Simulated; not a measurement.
# Ag4In2Li2, a composed functional: a self-consistent calculation at fixed positions

Program: an electronic-structure code (development build), plane waves with its own PAW datasets. The cell is a known structure type with other elements put in, at an estimated volume, with no exact symmetry. It was generated, and needn't be a real material.

## Input

Lengths are in Å, energies in eV and positions fractional. Keys for the starting density, mixing and convergence are left out.

```yaml
crystal:
  lattice:
    - [-3.19855932, 6.46658206, 3.22545261]
    - [3.19253045, 0.01256766, 3.19428842]
    - [3.20985613, 3.24131794, -0.00475801]
  atoms:
    - { symbol: Ag, position: [0.13971, 0.402162, 0.208258] }
    - { symbol: Ag, position: [0.636869, 0.886708, 0.259937] }
    - { symbol: Ag, position: [0.394879, 0.14695, 0.743254] }
    - { symbol: Ag, position: [0.871537, 0.654675, 0.716937] }
    - { symbol: In, position: [0.976937, 0.966118, 0.035768] }
    - { symbol: In, position: [0.494136, 0.526444, 0.005395] }
    - { symbol: Li, position: [0.240837, 0.789236, 0.509917] }
    - { symbol: Li, position: [0.75412, 0.279226, 0.454713] }
kpoints:
  mp_grid: { grid: [3, 5, 5], shift: [0.5, 0.5, 0.5] }
magnetization:
  spin_polarized: false
scf:
  occupations: { method: fermi_dirac }
  lower_state_search: "off"
hamiltonian:
  pseudopotentials: { kind: paw }
  xc: { exchange: { rpbe: 0.44, slater: 0.56 }, correlation: pbe }
basis:
  ecutwfc: 420
```

## Result

- Free energy: -41348.9320 eV per cell, -5168.6165 eV per atom (its zero depends on the PAW datasets)
- Energy extrapolated to zero smearing: -41348.8950 eV per cell
- Valence electrons: 108
- k-points at the start of the run: 38
- Spin: not polarised

Electrons near each atom are the smooth valence density's integral over a sphere (radii in Å: Ag 1.40, In 1.40, Li 1.40). The spheres may overlap, only waves up to 11 Å⁻¹ are summed, and the values aren't ionic charges.

| Atom | Electrons |
|---|---|
| Ag 1 | 18.14 |
| Ag 2 | 18.20 |
| Ag 3 | 18.14 |
| Ag 4 | 18.19 |
| In 5 | 11.69 |
| In 6 | 11.68 |
| Li 7 | 2.86 |
| Li 8 | 2.96 |

Long-wave Fourier components of the smooth valence density, as the integral over the cell of the density times exp(-iG·r), in electrons:

| h k l | d, Å | Re | Im |
|---|---|---|---|
| 1 0 0 | 7.435 | -1.86 | 2.98 |
| 1 0 1 | 3.897 | 0.78 | -7.31 |
| 0 1 1 | 3.865 | -1.94 | -1.75 |
| 0 1 0 | 3.856 | -0.25 | 4.93 |
| 0 0 1 | 3.720 | 12.7 | -2.55 |
| 2 0 0 | 3.717 | 11.3 | 3.01 |
| 1 1 1 | 3.712 | 13.9 | 0.14 |
| 1 -1 0 | 3.693 | 15.5 | 0.49 |
| 2 0 1 | 3.234 | -32.1 | 2.62 |
| 1 1 0 | 3.204 | -32.3 | 12.0 |
| 1 -1 -1 | 3.203 | -33.1 | 5.60 |
| 2 1 1 | 2.957 | 2.94 | 7.98 |
| 1 0 -1 | 2.951 | 0.92 | -1.40 |
| 2 -1 0 | 2.942 | 2.07 | 2.45 |

This state isn't known to be the ground state.
